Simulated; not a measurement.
# F6Rb2Th, a composed functional: a self-consistent calculation at fixed positions

Program: an electronic-structure code (development build), plane waves with its own PAW datasets. The cell matches entry 2310863 of the Crystallography Open Database, at 0.995 times its volume per atom.

## Input

Lengths are in Å, energies in eV and positions fractional. Keys for the starting density, mixing and convergence are left out.

```yaml
crystal:
  lattice:
    - [3.419482, 5.922712, 0.0]
    - [-3.419482, 5.922712, 0.0]
    - [0.0, 0.0, 3.823829]
  atoms:
    - { symbol: F, position: [0.22, 0.78, 0.5] }
    - { symbol: F, position: [0.78, 0.0, 0.5] }
    - { symbol: F, position: [0.0, 0.22, 0.5] }
    - { symbol: Rb, position: [0.3333, 0.3334, 0.5] }
    - { symbol: Rb, position: [0.6667, 0.6666, 0.5] }
    - { symbol: F, position: [0.64, 0.36, 0.0] }
    - { symbol: F, position: [0.36, 0.0, 0.0] }
    - { symbol: F, position: [0.0, 0.64, 0.0] }
    - { symbol: Th, position: [0.0, 0.0, 0.0] }
kpoints:
  mp_grid: { grid: [3, 3, 5], shift: [0.0, 0.0, 0.5] }
magnetization:
  spin_polarized: false
scf:
  occupations: { method: fermi_dirac }
  lower_state_search: "off"
hamiltonian:
  pseudopotentials: { kind: paw }
  xc: { exchange: rpbe, correlation: pbe }
basis:
  ecutwfc: 420
```

## Result

- Free energy: -24677.5181 eV per cell, -2741.9465 eV per atom (its zero depends on the PAW datasets)
- Energy extrapolated to zero smearing: -24677.5181 eV per cell
- Valence electrons: 72
- k-points at the start of the run: 12
- Spin: not polarised

Electrons near each atom are the smooth valence density's integral over a sphere (radii in Å: F 0.96, Rb 1.40, Th 1.40). The spheres may overlap, only waves up to 11 Å⁻¹ are summed, and the values aren't ionic charges.

| Atom | Electrons |
|---|---|
| F 1 | 6.74 |
| F 2 | 6.74 |
| F 3 | 6.74 |
| Rb 4 | 7.50 |
| Rb 5 | 7.50 |
| F 6 | 6.70 |
| F 7 | 6.70 |
| F 8 | 6.70 |
| Th 9 | 8.39 |

Long-wave Fourier components of the smooth valence density, as its integral over the cell times exp(-iG·r), in electrons:

| h k l | d, Å | Re | Im |
|---|---|---|---|
| 0 1 0 | 5.923 | 8.60 | 0.00 |
| 1 1 0 | 5.923 | 8.61 | 0.00 |
| 1 0 0 | 5.923 | 8.61 | 0.00 |
| 0 0 1 | 3.824 | -5.23 | 0.00 |
| 1 2 0 | 3.420 | 2.72 | -5.66 |
| 1 -1 0 | 3.420 | 2.72 | -5.66 |
| 2 1 0 | 3.420 | 2.72 | 5.66 |
| 0 1 1 | 3.212 | -0.53 | 0.00 |
| 0 1 -1 | 3.212 | -0.53 | 0.00 |
| 1 1 1 | 3.212 | -0.54 | 0.00 |
| 1 1 -1 | 3.212 | -0.54 | 0.00 |
| 1 0 1 | 3.212 | -0.54 | 0.00 |
| 1 0 -1 | 3.212 | -0.54 | 0.00 |
| 0 2 0 | 2.961 | -1.62 | 0.00 |

This state isn't known to be the ground state.
